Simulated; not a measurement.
# ClRe, r2SCAN: a self-consistent calculation at fixed positions

Program: an electronic-structure code (development build), plane waves with its own PAW datasets. The system is an isolated atom, molecule or cluster in a periodic box.

## Input

Lengths are in Å, energies in eV and positions fractional. Keys for the starting density, mixing and convergence are left out.

```yaml
crystal:
  lattice:
    - [12.371914, 0.0, 0.0]
    - [0.0, 8.950222, 0.0]
    - [0.0, 0.0, 11.823161]
  atoms:
    - { symbol: Cl, position: [0.009319, 0.472802, 0.094987] }
    - { symbol: Re, position: [0.899628, 0.516883, 0.908942] }
kpoints:
  mp_grid: { grid: [1, 1, 1], shift: [0.0, 0.0, 0.0] }
magnetization:
  spin_polarized: false
scf:
  occupations: { method: methfessel_paxton, width: 0.0227 }
  lower_state_search: "off"
hamiltonian:
  pseudopotentials: { kind: paw }
  xc: r2scan
basis:
  ecutwfc: 500
```

## Result

- Free energy: -11955.0898 eV per cell, -5977.5449 eV per atom (its zero depends on the PAW datasets)
- Energy extrapolated to zero smearing: -11955.0898 eV per cell
- Valence electrons: 22
- k-points at the start of the run: 1
- Spin: not polarised

Electrons near each atom are the smooth valence density's integral over a sphere (radii in Å: Cl 1.28, Re 1.40). The spheres may overlap, only waves up to 11 Å⁻¹ are summed, and the values aren't ionic charges.

| Atom | Electrons |
|---|---|
| Cl 1 | 6.06 |
| Re 2 | 12.90 |

Long-wave Fourier components of the smooth valence density, as its integral over the cell times exp(-iG·r), in electrons:

| h k l | d, Å | Re | Im |
|---|---|---|---|
| 1 0 0 | 12.372 | 18.4 | 7.91 |
| 0 0 1 | 11.823 | 17.7 | 3.74 |
| 0 1 0 | 8.950 | -20.0 | 0.29 |
| 1 0 1 | 8.548 | 10.3 | 8.71 |
| 1 0 -1 | 8.548 | 19.1 | 4.19 |
| 1 1 0 | 7.252 | -17.6 | -7.22 |
| 1 -1 0 | 7.252 | -15.9 | -7.31 |
| 0 1 1 | 7.136 | -17.4 | -3.21 |
| 0 1 -1 | 7.136 | -14.8 | 3.76 |
| 2 0 0 | 6.186 | 9.91 | 11.3 |
| 1 1 1 | 6.181 | -11.2 | -8.36 |
| 1 1 -1 | 6.181 | -17.1 | -3.36 |
| 1 -1 1 | 6.181 | -7.55 | -7.77 |
| 1 -1 -1 | 6.181 | -17.9 | -4.22 |

This state isn't known to be the ground state.
